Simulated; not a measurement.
# Ca4Au4Pb2, PBE: a self-consistent calculation at fixed positions

Program: an electronic-structure code (development build), plane waves with its own PAW datasets. The cell is strained, with displaced atoms. It was generated, and needn't be a real material.

## Input

Lengths are in Å, energies in eV and positions fractional. Keys for the starting density, mixing and convergence are left out.

```yaml
crystal:
  lattice:
    - [7.783278, 0.206982, -0.084439]
    - [0.206982, 8.034988, -0.196]
    - [-0.040186, -0.093279, 3.81401]
  atoms:
    - { symbol: Ca, position: [0.149223, 0.665739, 0.525005] }
    - { symbol: Ca, position: [0.332198, 0.156824, 0.502711] }
    - { symbol: Ca, position: [0.807665, 0.322636, 0.443696] }
    - { symbol: Ca, position: [0.663261, 0.823207, 0.525485] }
    - { symbol: Au, position: [0.620692, 0.147028, 0.984882] }
    - { symbol: Au, position: [0.878425, 0.627241, 0.008314] }
    - { symbol: Au, position: [0.392244, 0.874762, 0.022766] }
    - { symbol: Au, position: [0.138175, 0.368627, 0.036819] }
    - { symbol: Pb, position: [0.009524, 0.988631, 0.997778] }
    - { symbol: Pb, position: [0.485216, 0.515107, 0.024864] }
kpoints:
  mp_grid: { grid: [3, 3, 5], shift: [0.0, 0.5, 0.5] }
magnetization:
  spin_polarized: false
scf:
  occupations: { method: fermi_dirac }
  lower_state_search: "off"
hamiltonian:
  pseudopotentials: { kind: paw }
  xc: pbe
basis:
  ecutwfc: 420
```

## Result

- Free energy: -83683.9493 eV per cell, -8368.3949 eV per atom (its zero depends on the PAW datasets)
- Energy extrapolated to zero smearing: -83683.8940 eV per cell
- Valence electrons: 144
- k-points at the start of the run: 23
- Spin: not polarised

Electrons near each atom are the smooth valence density's integral over a sphere (radii in Å: Ca 1.40, Au 1.40, Pb 1.40). The spheres may overlap, only waves up to 11 Å⁻¹ are summed, and the values aren't ionic charges.

| Atom | Electrons |
|---|---|
| Ca 1 | 8.53 |
| Ca 2 | 8.56 |
| Ca 3 | 8.54 |
| Ca 4 | 8.55 |
| Au 5 | 17.93 |
| Au 6 | 17.92 |
| Au 7 | 17.93 |
| Au 8 | 17.89 |
| Pb 9 | 12.05 |
| Pb 10 | 12.07 |

Long-wave Fourier components of the smooth valence density, as its integral over the cell times exp(-iG·r), in electrons:

| h k l | d, Å | Re | Im |
|---|---|---|---|
| 0 1 0 | 8.020 | -0.68 | 0.44 |
| 1 0 0 | 7.774 | -2.97 | -1.07 |
| 1 1 0 | 5.732 | -17.4 | 1.68 |
| 1 -1 0 | 5.444 | -16.1 | -2.37 |
| 0 2 0 | 4.010 | -1.03 | -1.36 |
| 2 0 0 | 3.887 | 7.00 | -1.68 |
| 0 0 1 | 3.810 | 47.6 | -6.04 |
| 1 2 0 | 3.641 | 20.0 | -6.13 |
| 2 1 0 | 3.571 | -17.0 | 7.61 |
| 0 1 -1 | 3.507 | 1.81 | -4.63 |
| 1 -2 0 | 3.491 | -15.9 | -4.99 |
| 1 0 -1 | 3.448 | 0.71 | -0.26 |
| 2 -1 0 | 3.429 | 23.6 | -7.59 |
| 1 0 1 | 3.395 | -3.10 | -2.62 |

This state isn't known to be the ground state.
